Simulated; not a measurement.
# ZnTb, r2SCAN: a self-consistent calculation at fixed positions

Program: an electronic-structure code (development build), plane waves with its own PAW datasets. The cell matches entry 1541249 of the Crystallography Open Database, at 0.967 times its volume per atom.

## Input

Lengths are in Å, energies in eV and positions fractional. Keys for the starting density, mixing and convergence are left out.

```yaml
crystal:
  lattice:
    - [3.53038311, 0.0, 0.0]
    - [0.0, 3.53038311, 0.0]
    - [0.0, 0.0, 3.53038311]
  atoms:
    - { symbol: Zn, position: [0.5, 0.5, 0.5] }
    - { symbol: Tb, position: [0.0, 0.0, 0.0] }
kpoints:
  mp_grid: { grid: [5, 5, 5], shift: [0.0, 0.0, 0.0] }
magnetization:
  spin_polarized: false
scf:
  occupations: { method: gaussian, width: 0.0484 }
  lower_state_search: standard
hamiltonian:
  pseudopotentials: { kind: paw }
  xc: r2scan
basis:
  ecutwfc: 500
```

## Result

- Free energy: -13277.7108 eV per cell, -6638.8554 eV per atom (its zero depends on the PAW datasets)
- Energy extrapolated to zero smearing: -13277.7093 eV per cell
- Valence electrons: 31
- k-points at the start of the run: 63 (the crystal's symmetry wasn't imposed)
- Spin: not polarised

Electrons near each atom are the smooth valence density's integral over a sphere (radii in Å: Zn 1.40, Tb 1.40). The spheres may overlap, only waves up to 11 Å⁻¹ are summed, and the values aren't ionic charges.

| Atom | Electrons |
|---|---|
| Zn 1 | 11.36 |
| Tb 2 | 16.89 |

Long-wave Fourier components of the smooth valence density, as its integral over the cell times exp(-iG·r), in electrons:

| h k l | d, Å | Re | Im |
|---|---|---|---|
| 0 0 1 | 3.530 | 3.72 | 0.00 |
| 0 1 0 | 3.530 | 3.72 | 0.00 |
| 1 0 0 | 3.530 | 3.72 | 0.00 |
| 0 1 1 | 2.496 | 17.4 | 0.00 |
| 0 1 -1 | 2.496 | 17.4 | 0.00 |
| 1 0 1 | 2.496 | 17.4 | 0.00 |
| 1 0 -1 | 2.496 | 17.4 | 0.00 |
| 1 1 0 | 2.496 | 17.4 | 0.00 |
| 1 -1 0 | 2.496 | 17.4 | 0.00 |
| 1 1 1 | 2.038 | 1.58 | 0.00 |
| 1 1 -1 | 2.038 | 1.58 | 0.00 |
| 1 -1 1 | 2.038 | 1.58 | 0.00 |
| 1 -1 -1 | 2.038 | 1.58 | 0.00 |
| 0 0 2 | 1.765 | 12.1 | 0.00 |

This state isn't known to be the ground state.
